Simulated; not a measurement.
# Pb2Cs2Br2O2, PBE: a self-consistent calculation at fixed positions

Program: an electronic-structure code (development build), plane waves with its own PAW datasets. The cell is disordered. It was generated, and needn't be a real material.

## Input

Lengths are in Å, energies in eV and positions fractional. Keys for the starting density, mixing and convergence are left out.

```yaml
crystal:
  lattice:
    - [7.434779, -0.086048, 0.245165]
    - [0.924352, 6.815176, -0.056873]
    - [-0.017921, 0.077553, 4.864058]
  atoms:
    - { symbol: Pb, position: [0.336199, 0.984867, 0.527945] }
    - { symbol: Pb, position: [0.976995, 0.612609, 0.48459] }
    - { symbol: Cs, position: [0.611508, 0.685297, 0.007339] }
    - { symbol: Cs, position: [0.819897, 0.13715, 0.549519] }
    - { symbol: Br, position: [0.151375, 0.081392, 0.035448] }
    - { symbol: Br, position: [0.265673, 0.371077, 0.736306] }
    - { symbol: O, position: [0.308917, 0.632568, 0.445965] }
    - { symbol: O, position: [0.06425, 0.783362, 0.901289] }
kpoints:
  mp_grid: { grid: [3, 3, 4], shift: [0.0, 0.0, 0.0] }
magnetization:
  spin_polarized: false
scf:
  occupations: { method: fermi_dirac }
  lower_state_search: "off"
hamiltonian:
  pseudopotentials: { kind: paw }
  xc: pbe
basis:
  ecutwfc: 420
```

## Result

- Free energy: -41852.1708 eV per cell, -5231.5213 eV per atom (its zero depends on the PAW datasets)
- Energy extrapolated to zero smearing: -41852.1115 eV per cell
- Valence electrons: 72
- k-points at the start of the run: 19
- Spin: not polarised

Electrons near each atom are the smooth valence density's integral over a sphere (radii in Å: Pb 1.40, Cs 1.40, Br 1.40, O 0.95). The spheres may overlap, only waves up to 11 Å⁻¹ are summed, and the values aren't ionic charges.

| Atom | Electrons |
|---|---|
| Pb 1 | 11.97 |
| Pb 2 | 11.89 |
| Cs 3 | 6.70 |
| Cs 4 | 6.70 |
| Br 5 | 6.12 |
| Br 6 | 6.09 |
| O 7 | 5.43 |
| O 8 | 5.40 |

Long-wave Fourier components of the smooth valence density, as its integral over the cell times exp(-iG·r), in electrons:

| h k l | d, Å | Re | Im |
|---|---|---|---|
| 1 0 0 | 7.380 | 9.64 | -16.5 |
| 0 1 0 | 6.826 | 2.96 | 13.1 |
| 1 1 0 | 5.348 | -4.59 | -2.82 |
| 0 0 1 | 4.863 | -17.1 | 7.51 |
| 1 -1 0 | 4.731 | -5.52 | -8.33 |
| 1 0 1 | 4.115 | 1.61 | 6.87 |
| 1 0 -1 | 4.008 | -5.01 | 3.95 |
| 0 1 1 | 3.967 | 3.67 | 1.02 |
| 0 1 -1 | 3.954 | -1.55 | -2.07 |
| 2 0 0 | 3.690 | -2.74 | 6.67 |
| 1 1 1 | 3.640 | 0.63 | -5.09 |
| 1 1 -1 | 3.557 | 8.90 | -2.63 |
| 2 1 0 | 3.426 | -4.18 | 13.5 |
| 1 -1 1 | 3.418 | 20.9 | 3.08 |

This state isn't known to be the ground state.
